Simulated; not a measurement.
# ErNiO6Sr2, PBEsol +U: a self-consistent calculation at fixed positions

Program: an electronic-structure code (development build), plane waves with its own PAW datasets. The cell is disordered. It was generated, and needn't be a real material.

## Input

Lengths are in Å, energies in eV and positions fractional. Keys for the starting density, mixing and convergence are left out.

```yaml
crystal:
  lattice:
    - [5.44571, 0.148104, -0.089904]
    - [1.041968, 4.039019, 1.022819]
    - [-0.059455, -0.219401, 6.637082]
  atoms:
    - { symbol: Er, position: [0.982827, 0.968344, 0.244647] }
    - { symbol: Ni, position: [0.378128, 0.614528, 0.563408] }
    - { symbol: O, position: [0.944316, 0.486621, 0.978524] }
    - { symbol: O, position: [0.74246, 0.584662, 0.163878] }
    - { symbol: O, position: [0.645701, 0.725348, 0.830634] }
    - { symbol: O, position: [0.393334, 0.051279, 0.645465] }
    - { symbol: O, position: [0.385812, 0.329261, 0.34454] }
    - { symbol: O, position: [0.593944, 0.94602, 0.460632] }
    - { symbol: Sr, position: [0.927891, 0.367074, 0.622658] }
    - { symbol: Sr, position: [0.418957, 0.234393, 0.981215] }
kpoints:
  mp_grid: { grid: [4, 5, 3], shift: [0.0, 0.0, 0.5] }
magnetization:
  spin_polarized: false
scf:
  occupations: { method: fermi_dirac }
hamiltonian:
  pseudopotentials: { kind: paw }
  xc: pbesol
  hubbard:
    projectors: all-electron-ortho-atomic
    sites:
      - { species: Er, l: f, u_eff: 5.26 }
      - { species: Ni, l: d, u_eff: 6.28 }
      - { species: O, l: p, u_eff: 3.96 }
basis:
  ecutwfc: 420
```

## Result

- Free energy: -28102.1495 eV per cell, -2810.2150 eV per atom (its zero depends on the PAW datasets)
- Energy extrapolated to zero smearing: -28102.0952 eV per cell
- Valence electrons: 96
- k-points at the start of the run: 31
- Spin: not polarised

Electrons near each atom are the smooth valence density's integral over a sphere (radii in Å: Er 1.40, Ni 1.38, O 0.95, Sr 1.40). The spheres may overlap, only waves up to 11 Å⁻¹ are summed, and the values aren't ionic charges.

| Atom | Electrons |
|---|---|
| Er 1 | 20.04 |
| Ni 2 | 17.70 |
| O 3 | 5.55 |
| O 4 | 5.46 |
| O 5 | 5.43 |
| O 6 | 5.55 |
| O 7 | 5.49 |
| O 8 | 5.50 |
| Sr 9 | 8.11 |
| Sr 10 | 8.10 |

Eigenvalues of the Hubbard occupation matrices (for one spin):

- Er 1 4f: 0.00 0.99 0.99 1.00 1.00 1.00 1.00
- Ni 2 3d: 0.65 0.94 0.96 0.96 0.98
- O 3 2p: 0.66 0.81 0.92
- O 4 2p: 0.48 0.91 0.92
- O 5 2p: 0.44 0.94 0.96
- O 6 2p: 0.73 0.77 0.88
- O 7 2p: 0.56 0.89 0.93
- O 8 2p: 0.58 0.79 0.93

Long-wave Fourier components of the smooth valence density, as its integral over the cell times exp(-iG·r), in electrons:

| h k l | d, Å | Re | Im |
|---|---|---|---|
| 0 0 1 | 6.477 | -13.5 | -7.28 |
| 1 0 0 | 5.236 | -4.47 | -1.96 |
| 1 0 -1 | 4.253 | 7.45 | 31.4 |
| 0 1 0 | 4.041 | -1.63 | 5.54 |
| 1 0 1 | 3.912 | 18.6 | -6.28 |
| 0 1 1 | 3.827 | -0.14 | -23.2 |
| 1 1 0 | 3.735 | 4.85 | -0.68 |
| 1 1 1 | 3.455 | -1.52 | -15.1 |
| 0 0 2 | 3.238 | 0.31 | -11.9 |
| 0 1 -1 | 3.133 | 1.85 | 8.59 |
| 1 1 -1 | 3.053 | -25.1 | 11.6 |
| 1 0 -2 | 2.865 | -15.3 | -7.34 |
| 0 1 2 | 2.851 | -15.3 | 5.51 |
| 1 -1 0 | 2.843 | 14.3 | 5.56 |

This state isn't known to be the ground state.
